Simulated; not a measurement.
# Cr2Ce2S4O2, PBE: a self-consistent calculation at fixed positions

Program: an electronic-structure code (development build), plane waves with its own PAW datasets. The cell is strained, with displaced atoms. It was generated, and needn't be a real material.

## Input

Lengths are in Å, energies in eV and positions fractional. Keys for the starting density, mixing and convergence are left out.

```yaml
crystal:
  lattice:
    - [-0.098801, 0.034371, 3.734316]
    - [-0.303159, -7.947969, -0.07406]
    - [5.736008, 0.243833, 1.7135]
  atoms:
    - { symbol: Cr, position: [0.529144, 0.479581, 0.957558] }
    - { symbol: Cr, position: [0.023675, 0.020382, 0.966747] }
    - { symbol: Ce, position: [0.30678, 0.794862, 0.455766] }
    - { symbol: Ce, position: [0.712267, 0.208409, 0.514132] }
    - { symbol: S, position: [0.544163, 0.77269, 0.895932] }
    - { symbol: S, position: [0.467125, 0.20234, 0.092067] }
    - { symbol: O, position: [0.809497, 0.958882, 0.302897] }
    - { symbol: O, position: [0.154524, 0.060178, 0.685305] }
    - { symbol: S, position: [0.911694, 0.541372, 0.266657] }
    - { symbol: S, position: [0.082943, 0.477365, 0.728948] }
kpoints:
  mp_grid: { grid: [5, 3, 3], shift: [0.0, 0.0, 0.5] }
magnetization:
  spin_polarized: false
scf:
  occupations: { method: fermi_dirac }
  lower_state_search: "off"
hamiltonian:
  pseudopotentials: { kind: paw }
  xc: pbe
basis:
  ecutwfc: 420
```

## Result

- Free energy: -24660.2287 eV per cell, -2466.0229 eV per atom (its zero depends on the PAW datasets)
- Energy extrapolated to zero smearing: -24659.8929 eV per cell
- Valence electrons: 88
- k-points at the start of the run: 23
- Spin: not polarised

Electrons near each atom are the smooth valence density's integral over a sphere (radii in Å: Cr 1.40, Ce 1.40, S 1.32, O 0.95). The spheres may overlap, only waves up to 11 Å⁻¹ are summed, and the values aren't ionic charges.

| Atom | Electrons |
|---|---|
| Cr 1 | 13.58 |
| Cr 2 | 14.10 |
| Ce 3 | 9.31 |
| Ce 4 | 9.37 |
| S 5 | 5.31 |
| S 6 | 5.43 |
| O 7 | 5.69 |
| O 8 | 5.80 |
| S 9 | 5.33 |
| S 10 | 5.49 |

Long-wave Fourier components of the smooth valence density, as its integral over the cell times exp(-iG·r), in electrons:

| h k l | d, Å | Re | Im |
|---|---|---|---|
| 0 1 0 | 7.929 | 8.19 | -3.23 |
| 0 0 1 | 5.766 | 9.23 | 4.24 |
| 0 1 -1 | 4.847 | -8.51 | -0.47 |
| 0 1 1 | 4.500 | -1.56 | -4.11 |
| 0 2 0 | 3.964 | 17.9 | -2.56 |
| 1 0 0 | 3.606 | 0.38 | 1.53 |
| 1 0 1 | 3.494 | 4.18 | 0.74 |
| 0 2 -1 | 3.393 | 18.0 | -4.84 |
| 1 1 0 | 3.287 | 21.3 | -3.64 |
| 1 -1 0 | 3.278 | 11.1 | -1.93 |
| 1 -1 1 | 3.250 | 26.4 | 2.54 |
| 0 2 1 | 3.154 | 21.1 | 4.00 |
| 1 1 1 | 3.147 | 17.5 | 2.00 |
| 0 0 2 | 2.883 | 14.4 | 9.42 |

This state isn't known to be the ground state.
